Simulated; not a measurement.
# Na2O6Fe4, PBE +U: a self-consistent calculation at fixed positions

Program: an electronic-structure code (development build), plane waves with its own PAW datasets. The cell matches entry 1529899 of the Crystallography Open Database, at 1.011 times its volume per atom.

## Input

Lengths are in Å, energies in eV and positions fractional. Keys for the starting density, mixing and convergence are left out.

```yaml
crystal:
  lattice:
    - [1.52912399, 2.64852104, 0.0]
    - [4.58737196, -2.64852104, 0.0]
    - [0.0, 0.0, 7.80671243]
  atoms:
    - { symbol: Na, position: [0.0, 0.0, 0.5] }
    - { symbol: Na, position: [0.5, 0.5, 0.5] }
    - { symbol: O, position: [0.0, 0.33333, 0.665] }
    - { symbol: O, position: [0.5, 0.83333, 0.665] }
    - { symbol: O, position: [0.0, 0.66667, 0.335] }
    - { symbol: O, position: [0.5, 0.16667, 0.335] }
    - { symbol: O, position: [0.0, 0.0, 0.0] }
    - { symbol: O, position: [0.5, 0.5, 0.0] }
    - { symbol: Fe, position: [0.0, 0.33333, 0.1647] }
    - { symbol: Fe, position: [0.5, 0.83333, 0.1647] }
    - { symbol: Fe, position: [0.0, 0.66667, 0.8353] }
    - { symbol: Fe, position: [0.5, 0.16667, 0.8353] }
kpoints:
  mp_grid: { grid: [6, 4, 3], shift: [0.5, 0.5, 0.0] }
magnetization:
  spin_polarized: true
scf:
  occupations: { method: fermi_dirac }
hamiltonian:
  pseudopotentials: { kind: paw }
  xc: pbe
  hubbard:
    projectors: all-electron-ortho-atomic
    sites: [{ species: Fe, l: d, u_eff: 1.23 }]
basis:
  ecutwfc: 420
```

## Result

- Free energy: -24294.7644 eV per cell, -2024.5637 eV per atom (its zero depends on the PAW datasets)
- Energy extrapolated to zero smearing: -24294.6892 eV per cell
- Valence electrons: 118
- k-points at the start of the run: 18
- Spin: collinear
- Total spin moment of the cell: about 18.0 μB

Electrons near each atom are the smooth valence density's integral over a sphere (radii in Å: Na 1.40, O 0.95, Fe 1.40). The spheres may overlap, only waves up to 11 Å⁻¹ are summed, and the values aren't ionic charges. The spin moments are the program's own, from other spheres that don't overlap.

| Atom | Electrons | Spin moment, μB |
|---|---|---|
| Na 1 | 8.92 | 0.01 |
| Na 2 | 8.92 | 0.01 |
| O 3 | 5.60 | 0.40 |
| O 4 | 5.60 | 0.40 |
| O 5 | 5.60 | 0.40 |
| O 6 | 5.60 | 0.40 |
| O 7 | 5.68 | 0.32 |
| O 8 | 5.68 | 0.32 |
| Fe 9 | 15.23 | 3.69 |
| Fe 10 | 15.23 | 3.69 |
| Fe 11 | 15.23 | 3.69 |
| Fe 12 | 15.23 | 3.69 |

Long-wave Fourier components of the smooth valence density, as its integral over the cell times exp(-iG·r), in electrons:

| h k l | d, Å | Re | Im |
|---|---|---|---|
| 0 0 1 | 7.807 | 13.2 | 0.00 |
| 0 0 2 | 3.903 | -9.35 | 0.00 |
| 1 -1 0 | 2.648 | -8.28 | 0.00 |
| 1 1 0 | 2.648 | -8.28 | 0.00 |
| 0 2 0 | 2.648 | -8.28 | 0.00 |
| 0 0 3 | 2.602 | -29.6 | 0.00 |
| 1 -1 1 | 2.508 | 7.47 | 0.00 |
| 1 -1 -1 | 2.508 | -29.2 | 0.00 |
| 1 1 1 | 2.508 | -29.2 | 0.00 |
| 1 1 -1 | 2.508 | 7.47 | 0.00 |
| 0 2 1 | 2.508 | 7.46 | 0.00 |
| 0 2 -1 | 2.508 | -29.2 | 0.00 |
| 1 1 2 | 2.192 | -7.85 | 0.00 |
| 1 1 -2 | 2.192 | 68.1 | 0.00 |

This state isn't known to be the ground state.
